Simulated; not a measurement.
# Sc2Hg2Pt8, LDA: a self-consistent calculation at fixed positions

Program: an electronic-structure code (development build), plane waves with its own PAW datasets. The cell is a known structure type with other elements put in, at an estimated volume. It was generated, and needn't be a real material.

## Input

Lengths are in Å, energies in eV and positions fractional. Keys for the starting density, mixing and convergence are left out.

```yaml
crystal:
  lattice:
    - [-4.085668, 4.085668, 3.687949]
    - [4.085668, -4.085668, 3.687949]
    - [4.085668, 4.085668, -3.687949]
  atoms:
    - { symbol: Sc, position: [0.0, 0.0, 0.0] }
    - { symbol: Sc, position: [0.75, 0.25, 0.5] }
    - { symbol: Hg, position: [0.5, 0.5, 0.0] }
    - { symbol: Hg, position: [0.25, 0.75, 0.5] }
    - { symbol: Pt, position: [0.517, 0.32, 0.197] }
    - { symbol: Pt, position: [0.07, 0.373, 0.303] }
    - { symbol: Pt, position: [0.123, 0.32, 0.803] }
    - { symbol: Pt, position: [0.07, 0.767, 0.697] }
    - { symbol: Pt, position: [0.233, 0.93, 0.303] }
    - { symbol: Pt, position: [0.68, 0.483, 0.803] }
    - { symbol: Pt, position: [0.627, 0.93, 0.697] }
    - { symbol: Pt, position: [0.68, 0.877, 0.197] }
kpoints:
  mp_grid: { grid: [4, 4, 3], shift: [0.0, 0.0, 0.0] }
magnetization:
  spin_polarized: false
scf:
  occupations: { method: methfessel_paxton, width: 0.0385 }
  lower_state_search: "off"
hamiltonian:
  pseudopotentials: { kind: paw }
  xc: lda
basis:
  ecutwfc: 420
```

## Result

- Free energy: -129153.2367 eV per cell, -10762.7697 eV per atom (its zero depends on the PAW datasets)
- Energy extrapolated to zero smearing: -129153.2364 eV per cell
- Valence electrons: 206
- k-points at the start of the run: 17
- Spin: not polarised

Electrons near each atom are the smooth valence density's integral over a sphere (radii in Å: Sc 1.40, Hg 1.40, Pt 1.40). The spheres may overlap, only waves up to 11 Å⁻¹ are summed, and the values aren't ionic charges.

| Atom | Electrons |
|---|---|
| Sc 1 | 10.03 |
| Sc 2 | 10.03 |
| Hg 3 | 21.05 |
| Hg 4 | 21.05 |
| Pt 5 | 17.43 |
| Pt 6 | 17.43 |
| Pt 7 | 17.43 |
| Pt 8 | 17.43 |
| Pt 9 | 17.43 |
| Pt 10 | 17.43 |
| Pt 11 | 17.43 |
| Pt 12 | 17.43 |

Long-wave Fourier components of the smooth valence density, as its integral over the cell times exp(-iG·r), in electrons:

| h k l | d, Å | Re | Im |
|---|---|---|---|
| 0 1 0 | 5.475 | -6.67 | 6.67 |
| 0 1 -1 | 5.475 | -6.67 | -6.67 |
| 1 0 0 | 5.475 | -6.67 | -6.67 |
| 1 0 -1 | 5.475 | -6.67 | 6.67 |
| 1 -1 -1 | 4.086 | 57.3 | 0.00 |
| 1 -1 1 | 4.086 | 57.3 | 0.00 |
| 2 -1 -1 | 3.275 | -25.5 | -25.5 |
| 0 1 1 | 3.275 | -25.5 | -25.5 |
| 0 1 -2 | 3.275 | -25.5 | 25.5 |
| 1 0 1 | 3.275 | -25.5 | 25.5 |
| 1 0 -2 | 3.275 | -25.5 | -25.5 |
| 1 -2 0 | 3.275 | -25.5 | 25.5 |
| 1 -2 1 | 3.275 | -25.5 | -25.5 |
| 2 -1 0 | 3.275 | -25.5 | 25.5 |

This state isn't known to be the ground state.
